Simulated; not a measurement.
# Se4Mo2, a composed functional: a self-consistent calculation at fixed positions

Program: an electronic-structure code (development build), plane waves with its own PAW datasets. The cell is strained, with displaced atoms. It was generated, and needn't be a real material.

## Input

Lengths are in Å, energies in eV and positions fractional. Keys for the starting density, mixing and convergence are left out.

```yaml
crystal:
  lattice:
    - [1.700785, 2.931131, 0.006322]
    - [-1.690789, 2.92536, 0.002818]
    - [0.013747, 0.020703, 13.284768]
  atoms:
    - { symbol: Se, position: [0.30517, 0.312574, 0.617424] }
    - { symbol: Se, position: [0.659717, 0.694772, 0.126367] }
    - { symbol: Se, position: [0.2963, 0.335738, 0.867187] }
    - { symbol: Se, position: [0.651183, 0.658825, 0.375887] }
    - { symbol: Mo, position: [0.354408, 0.316252, 0.256749] }
    - { symbol: Mo, position: [0.758677, 0.608016, 0.751686] }
kpoints:
  mp_grid: { grid: [4, 4, 1], shift: [0, 0, 0] }
magnetization:
  spin_polarized: false
scf:
  occupations: { method: fermi_dirac }
hamiltonian:
  pseudopotentials: { kind: paw }
  xc: { exchange: pbe, correlation: pbe, exx: { coeff: 0.059 } }
basis:
  ecutwfc: 420
```

## Result

The hybrid ran on the mesh above. Its free energy and density were then corrected to a 6×6×2 mesh, by adding the change that a PBE run showed between the two meshes.

- Free energy: -31792.8700 eV per cell, -5298.8117 eV per atom (its zero depends on the PAW datasets)
- Valence electrons: 92
- k-points at the start of the run: 10
- Spin: not polarised

Electrons near each atom are the smooth valence density's integral over a sphere (radii in Å: Se 1.40, Mo 1.40). The spheres may overlap, only waves up to 11 Å⁻¹ are summed, and the values aren't ionic charges.

| Atom | Electrons |
|---|---|
| Se 1 | 15.03 |
| Se 2 | 15.01 |
| Se 3 | 15.32 |
| Se 4 | 15.18 |
| Mo 5 | 12.71 |
| Mo 6 | 12.83 |

Long-wave Fourier components of the smooth valence density, as its integral over the cell times exp(-iG·r), in electrons:

| h k l | d, Å | Re | Im |
|---|---|---|---|
| 0 0 1 | 13.285 | -1.66 | -0.03 |
| 0 0 2 | 6.642 | -24.4 | 1.28 |
| 0 0 3 | 4.428 | -2.08 | -0.23 |
| 0 0 4 | 3.321 | -28.9 | -5.56 |
| 1 0 0 | 2.939 | -22.9 | -1.05 |
| 0 1 0 | 2.931 | -28.0 | -2.17 |
| 1 1 0 | 2.928 | -34.2 | -2.30 |
| 1 0 1 | 2.872 | 14.7 | 9.63 |
| 1 0 -1 | 2.868 | -12.3 | -7.63 |
| 0 1 -1 | 2.862 | -14.3 | 4.99 |
| 0 1 1 | 2.862 | 16.3 | -0.82 |
| 1 1 1 | 2.861 | -12.2 | -3.85 |
| 1 1 -1 | 2.858 | 10.9 | 5.38 |
| 1 0 2 | 2.691 | 4.42 | -1.70 |

This state isn't known to be the ground state.
